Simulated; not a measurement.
# BeF3, revPBE0: a self-consistent calculation at fixed positions

Program: an electronic-structure code (development build), plane waves with its own PAW datasets. The system is an isolated atom, molecule or cluster in a periodic box.

## Input

Lengths are in Å, energies in eV and positions fractional. Keys for the starting density, mixing and convergence are left out.

```yaml
crystal:
  lattice:
    - [13.682719, 0.0, 0.0]
    - [0.0, 13.71246, 0.0]
    - [0.0, 0.0, 14.117506]
  atoms:
    - { symbol: Be, position: [0.505026112, 0.494883614, 0.501091423] }
    - { symbol: F, position: [0.517695829, 0.435603153, 0.423105233] }
    - { symbol: F, position: [0.436549985, 0.564396847, 0.494894665] }
    - { symbol: F, position: [0.563450015, 0.464171623, 0.576894767] }
kpoints:
  mp_grid: { grid: [1, 1, 1], shift: [0, 0, 0] }
magnetization:
  spin_polarized: false
scf:
  occupations: { method: cold, width: 0.1095 }
hamiltonian:
  pseudopotentials: { kind: paw }
  xc: revpbe0
total_charge: -1
basis:
  ecutwfc: 420
```

## Result

- Free energy: -2528.0856 eV per cell, -632.0214 eV per atom (its zero depends on the PAW datasets)
- Valence electrons: 24
- k-points at the start of the run: 1
- Spin: not polarised

Electrons near each atom are the smooth valence density's integral over a sphere (radii in Å: Be 1.31, F 0.96). The spheres may overlap, only waves up to 11 Å⁻¹ are summed, and the values aren't ionic charges.

| Atom | Electrons |
|---|---|
| Be 1 | 8.14 |
| F 2 | 6.84 |
| F 3 | 6.85 |
| F 4 | 6.83 |

Long-wave Fourier components of the smooth valence density, as its integral over the cell times exp(-iG·r), in electrons:

| h k l | d, Å | Re | Im |
|---|---|---|---|
| 0 0 1 | 14.117 | -21.9 | -0.23 |
| 0 1 0 | 13.713 | -22.2 | -1.72 |
| 1 0 0 | 13.683 | -22.3 | 0.87 |
| 0 1 1 | 9.836 | 19.7 | 1.18 |
| 0 1 -1 | 9.836 | 20.7 | 1.15 |
| 1 0 1 | 9.825 | 19.3 | 0.02 |
| 1 0 -1 | 9.825 | 21.4 | -0.90 |
| 1 1 0 | 9.686 | 22.7 | 0.81 |
| 1 -1 0 | 9.686 | 18.5 | -2.72 |
| 1 1 1 | 7.987 | -19.2 | -0.84 |
| 1 1 -1 | 7.987 | -22.3 | -0.57 |
| 1 -1 1 | 7.987 | -16.4 | 1.43 |
| 1 -1 -1 | 7.987 | -17.3 | 2.13 |
| 0 0 2 | 7.059 | 16.2 | 0.44 |

This state isn't known to be the ground state.
